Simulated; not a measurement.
# ZrOs, r2SCAN: a self-consistent calculation at fixed positions

Program: an electronic-structure code (development build), plane waves with its own PAW datasets. The cell matches entry 1523503 of the Crystallography Open Database, at 0.963 times its volume per atom.

## Input

Lengths are in Å, energies in eV and positions fractional. Keys for the starting density, mixing and convergence are left out.

```yaml
crystal:
  lattice:
    - [3.2217193, 0.0, 0.0]
    - [0.0, 3.2217193, 0.0]
    - [0.0, 0.0, 3.2217193]
  atoms:
    - { symbol: Zr, position: [0.5, 0.5, 0.5] }
    - { symbol: Os, position: [0.0, 0.0, 0.0] }
kpoints:
  mp_grid: { grid: [6, 6, 6], shift: [0.5, 0.5, 0.5] }
magnetization:
  spin_polarized: false
scf:
  occupations: { method: fermi_dirac }
  lower_state_search: "off"
hamiltonian:
  pseudopotentials: { kind: paw }
  xc: r2scan
basis:
  ecutwfc: 500
```

## Result

- Free energy: -15593.8670 eV per cell, -7796.9335 eV per atom (its zero depends on the PAW datasets)
- Energy extrapolated to zero smearing: -15593.8548 eV per cell
- Valence electrons: 28
- k-points at the start of the run: 10
- Spin: not polarised

Electrons near each atom are the smooth valence density's integral over a sphere (radii in Å: Zr 1.40, Os 1.40). The spheres may overlap, only waves up to 11 Å⁻¹ are summed, and the values aren't ionic charges.

| Atom | Electrons |
|---|---|
| Zr 1 | 10.32 |
| Os 2 | 15.03 |

Long-wave Fourier components of the smooth valence density, as its integral over the cell times exp(-iG·r), in electrons:

| h k l | d, Å | Re | Im |
|---|---|---|---|
| 0 0 1 | 3.222 | 3.38 | 0.00 |
| 0 1 0 | 3.222 | 3.38 | 0.00 |
| 1 0 0 | 3.222 | 3.38 | 0.00 |
| 0 1 1 | 2.278 | 10.3 | 0.00 |
| 0 1 -1 | 2.278 | 10.3 | 0.00 |
| 1 0 1 | 2.278 | 10.3 | 0.00 |
| 1 0 -1 | 2.278 | 10.3 | 0.00 |
| 1 1 0 | 2.278 | 10.3 | 0.00 |
| 1 -1 0 | 2.278 | 10.3 | 0.00 |
| 1 1 1 | 1.860 | 1.65 | 0.00 |
| 1 1 -1 | 1.860 | 1.65 | 0.00 |
| 1 -1 1 | 1.860 | 1.65 | 0.00 |
| 1 -1 -1 | 1.860 | 1.65 | 0.00 |
| 0 0 2 | 1.611 | 4.87 | 0.00 |

This state isn't known to be the ground state.
